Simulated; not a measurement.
# O5Ca4K2Si2, revPBE: a self-consistent calculation at fixed positions

Program: an electronic-structure code (development build), plane waves with its own PAW datasets. The cell is a crystal's, with a point defect. It was generated, and needn't be a real material.

## Input

Lengths are in Å, energies in eV and positions fractional. Keys for the starting density, mixing and convergence are left out.

```yaml
crystal:
  lattice:
    - [6.675609, -0.029186, -0.151023]
    - [-0.027074, 5.946645, 0.028625]
    - [-0.139244, 0.028451, 5.608087]
  atoms:
    - { symbol: O, position: [0.246427, 0.747867, 0.047612] }
    - { symbol: O, position: [0.750843, 0.252486, 0.958686] }
    - { symbol: Ca, position: [0.486415, 0.75336, 0.369842] }
    - { symbol: Ca, position: [0.017048, 0.752435, 0.376635] }
    - { symbol: Ca, position: [0.979945, 0.252427, 0.63808] }
    - { symbol: Ca, position: [0.515847, 0.248273, 0.625942] }
    - { symbol: O, position: [0.25085, 0.969188, 0.650563] }
    - { symbol: O, position: [0.250009, 0.531587, 0.642841] }
    - { symbol: O, position: [0.756468, 0.037214, 0.347911] }
    - { symbol: K, position: [0.754627, 0.749393, 0.921034] }
    - { symbol: K, position: [0.251326, 0.251506, 0.081432] }
    - { symbol: Si, position: [0.24236, 0.751859, 0.789074] }
    - { symbol: Si, position: [0.756793, 0.246687, 0.205082] }
kpoints:
  mp_grid: { grid: [3, 3, 3], shift: [0.5, 0.0, 0.5] }
magnetization:
  spin_polarized: false
scf:
  occupations: { method: methfessel_paxton, width: 0.034 }
  lower_state_search: "off"
hamiltonian:
  pseudopotentials: { kind: paw }
  xc: revpbe
basis:
  ecutwfc: 420
```

## Result

- Free energy: -14482.3863 eV per cell, -1114.0297 eV per atom (its zero depends on the PAW datasets)
- Energy extrapolated to zero smearing: -14482.3865 eV per cell
- Valence electrons: 96
- k-points at the start of the run: 14
- Spin: not polarised

Electrons near each atom are the smooth valence density's integral over a sphere (radii in Å: O 0.95, Ca 1.40, K 1.40, Si 1.40). The spheres may overlap, only waves up to 11 Å⁻¹ are summed, and the values aren't ionic charges.

| Atom | Electrons |
|---|---|
| O 1 | 5.95 |
| O 2 | 6.03 |
| Ca 3 | 8.58 |
| Ca 4 | 8.62 |
| Ca 5 | 8.61 |
| Ca 6 | 8.59 |
| O 7 | 5.92 |
| O 8 | 5.88 |
| O 9 | 5.95 |
| K 10 | 7.95 |
| K 11 | 7.94 |
| Si 12 | 8.28 |
| Si 13 | 7.43 |

Long-wave Fourier components of the smooth valence density, as its integral over the cell times exp(-iG·r), in electrons:

| h k l | d, Å | Re | Im |
|---|---|---|---|
| 1 0 0 | 6.670 | 0.79 | -5.17 |
| 0 1 0 | 5.946 | 5.24 | 0.80 |
| 0 0 1 | 5.603 | -7.46 | 4.20 |
| 1 -1 0 | 4.457 | -8.25 | 4.61 |
| 1 1 0 | 4.420 | 8.10 | 5.28 |
| 1 0 -1 | 4.394 | -5.05 | 2.70 |
| 1 0 1 | 4.194 | 5.63 | 3.69 |
| 0 1 1 | 4.098 | 7.30 | -4.87 |
| 0 1 -1 | 4.059 | -13.1 | 2.97 |
| 1 -1 -1 | 3.556 | -0.85 | -1.68 |
| 1 1 -1 | 3.512 | -7.26 | -3.33 |
| 1 1 1 | 3.430 | 0.73 | -2.69 |
| 1 -1 1 | 3.424 | 7.42 | -3.30 |
| 2 0 0 | 3.335 | -13.2 | 0.71 |

This state isn't known to be the ground state.
